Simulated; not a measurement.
# Nb2Br8, r2SCAN: a self-consistent calculation at fixed positions

Program: an electronic-structure code (development build), plane waves with its own PAW datasets. The cell matches entry 7702079 of the Crystallography Open Database, at 1.003 times its volume per atom.

## Input

Lengths are in Å, energies in eV and positions fractional. Keys for the starting density, mixing and convergence are left out.

```yaml
crystal:
  lattice:
    - [-4.49045548, 3.59411187, 4.68179849]
    - [4.12878737, -3.59411187, 4.68179849]
    - [4.49045548, 3.59411187, -4.68179849]
  atoms:
    - { symbol: Nb, position: [0.2168, 0.0, 0.2168] }
    - { symbol: Nb, position: [0.7832, 0.0, 0.7832] }
    - { symbol: Br, position: [0.2175, 0.2574, 0.0399] }
    - { symbol: Br, position: [0.7825, 0.7426, 0.9601] }
    - { symbol: Br, position: [0.29182, 0.74746, 0.98544] }
    - { symbol: Br, position: [0.23798, 0.25254, 0.54436] }
    - { symbol: Br, position: [0.70818, 0.25254, 0.01456] }
    - { symbol: Br, position: [0.76202, 0.74746, 0.45564] }
    - { symbol: Br, position: [0.6951, 0.2212, 0.5261] }
    - { symbol: Br, position: [0.3049, 0.7788, 0.4739] }
kpoints:
  mp_grid: { grid: [3, 3, 3], shift: [0.5, 0.5, 0.5] }
magnetization:
  spin_polarized: false
scf:
  occupations: { method: fermi_dirac }
  lower_state_search: "off"
hamiltonian:
  pseudopotentials: { kind: paw }
  xc: r2scan
basis:
  ecutwfc: 500
```

## Result

- Free energy: -31480.6559 eV per cell, -3148.0656 eV per atom (its zero depends on the PAW datasets)
- Energy extrapolated to zero smearing: -31480.6539 eV per cell
- Valence electrons: 82
- k-points at the start of the run: 10
- Spin: not polarised

Electrons near each atom are the smooth valence density's integral over a sphere (radii in Å: Nb 1.40, Br 1.40). The spheres may overlap, only waves up to 11 Å⁻¹ are summed, and the values aren't ionic charges.

| Atom | Electrons |
|---|---|
| Nb 1 | 11.19 |
| Nb 2 | 11.19 |
| Br 3 | 6.15 |
| Br 4 | 6.15 |
| Br 5 | 6.12 |
| Br 6 | 6.12 |
| Br 7 | 6.12 |
| Br 8 | 6.12 |
| Br 9 | 6.12 |
| Br 10 | 6.12 |

Long-wave Fourier components of the smooth valence density, as its integral over the cell times exp(-iG·r), in electrons:

| h k l | d, Å | Re | Im |
|---|---|---|---|
| 1 0 -1 | 6.465 | 24.4 | 0.00 |
| 0 1 0 | 6.221 | 22.7 | 0.00 |
| 0 1 -1 | 5.702 | 0.85 | 0.00 |
| 1 0 0 | 5.702 | 0.85 | 0.00 |
| 0 0 1 | 5.519 | 4.26 | 0.00 |
| 1 -1 0 | 5.519 | 4.26 | 0.00 |
| 1 1 -1 | 4.682 | 20.9 | 0.00 |
| 1 -1 -1 | 4.306 | 17.2 | 0.00 |
| 1 1 -2 | 3.615 | 3.10 | 0.00 |
| 2 0 -1 | 3.615 | 3.10 | 0.00 |
| 1 -1 1 | 3.594 | -13.9 | 0.00 |
| 0 2 -1 | 3.527 | 2.22 | 0.00 |
| 1 1 0 | 3.527 | 2.22 | 0.00 |
| 1 0 -2 | 3.476 | 4.52 | 0.00 |

This state isn't known to be the ground state.
